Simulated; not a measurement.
# Lu2I2O5PbV, r2SCAN: a self-consistent calculation at fixed positions

Program: an electronic-structure code (development build), plane waves with its own PAW datasets. The cell is a stack of two films. It was generated, and needn't be a real material.

## Input

Lengths are in Å, energies in eV and positions fractional. Keys for the starting density, mixing and convergence are left out.

```yaml
crystal:
  lattice:
    - [3.876186, 0.006095, -0.028224]
    - [-0.006095, -3.862015, -0.001991]
    - [-0.103467, 0.007298, 14.20182]
  atoms:
    - { symbol: Lu, position: [0.362508, 0.927653, 0.2463] }
    - { symbol: Lu, position: [0.837193, 0.393706, 0.407207] }
    - { symbol: I, position: [0.842011, 0.413218, 0.116046] }
    - { symbol: I, position: [0.373459, 0.923918, 0.553564] }
    - { symbol: O, position: [0.807612, 0.931876, 0.344377] }
    - { symbol: O, position: [0.373561, 0.391351, 0.331454] }
    - { symbol: Pb, position: [0.383336, 0.149626, 0.714611] }
    - { symbol: V, position: [0.871304, 0.651897, 0.922127] }
    - { symbol: O, position: [0.895634, 0.647651, 0.785631] }
    - { symbol: O, position: [0.370144, 0.670627, 0.933225] }
    - { symbol: O, position: [0.925465, 0.156794, 0.93829] }
kpoints:
  mp_grid: { grid: [5, 5, 2], shift: [0.0, 0.5, 0.5] }
magnetization:
  spin_polarized: false
scf:
  occupations: { method: fermi_dirac, width: 0.0799 }
  lower_state_search: "off"
hamiltonian:
  pseudopotentials: { kind: paw }
  xc: r2scan
basis:
  ecutwfc: 500
```

## Result

- Free energy: -62232.0277 eV per cell, -5657.4571 eV per atom (its zero depends on the PAW datasets)
- Energy extrapolated to zero smearing: -62231.9879 eV per cell
- Valence electrons: 141
- k-points at the start of the run: 25
- Spin: not polarised

Electrons near each atom are the smooth valence density's integral over a sphere (radii in Å: Lu 1.40, I 1.40, O 0.95, Pb 1.40, V 1.40). The spheres may overlap, only waves up to 11 Å⁻¹ are summed, and the values aren't ionic charges.

| Atom | Electrons |
|---|---|
| Lu 1 | 22.84 |
| Lu 2 | 23.18 |
| I 3 | 15.14 |
| I 4 | 15.33 |
| O 5 | 5.82 |
| O 6 | 5.80 |
| Pb 7 | 12.00 |
| V 8 | 12.74 |
| O 9 | 5.50 |
| O 10 | 5.61 |
| O 11 | 5.62 |

Long-wave Fourier components of the smooth valence density, as its integral over the cell times exp(-iG·r), in electrons:

| h k l | d, Å | Re | Im |
|---|---|---|---|
| 0 0 1 | 14.201 | -8.79 | -23.8 |
| 0 0 2 | 7.100 | -7.11 | 21.0 |
| 0 0 3 | 4.734 | 6.12 | 7.78 |
| 1 0 0 | 3.876 | -1.42 | 6.86 |
| 0 1 0 | 3.862 | 0.58 | -0.88 |
| 1 0 -1 | 3.753 | 8.72 | 5.11 |
| 0 1 -1 | 3.728 | -5.78 | 9.12 |
| 0 1 1 | 3.726 | -17.1 | 10.8 |
| 1 0 1 | 3.725 | 18.9 | 9.32 |
| 0 0 4 | 3.550 | -4.13 | 14.8 |
| 1 0 -2 | 3.423 | 37.5 | 3.33 |
| 0 1 -2 | 3.394 | -17.4 | 15.5 |
| 0 1 2 | 3.391 | -21.1 | -18.9 |
| 1 0 2 | 3.381 | -2.17 | 36.5 |

This state isn't known to be the ground state.
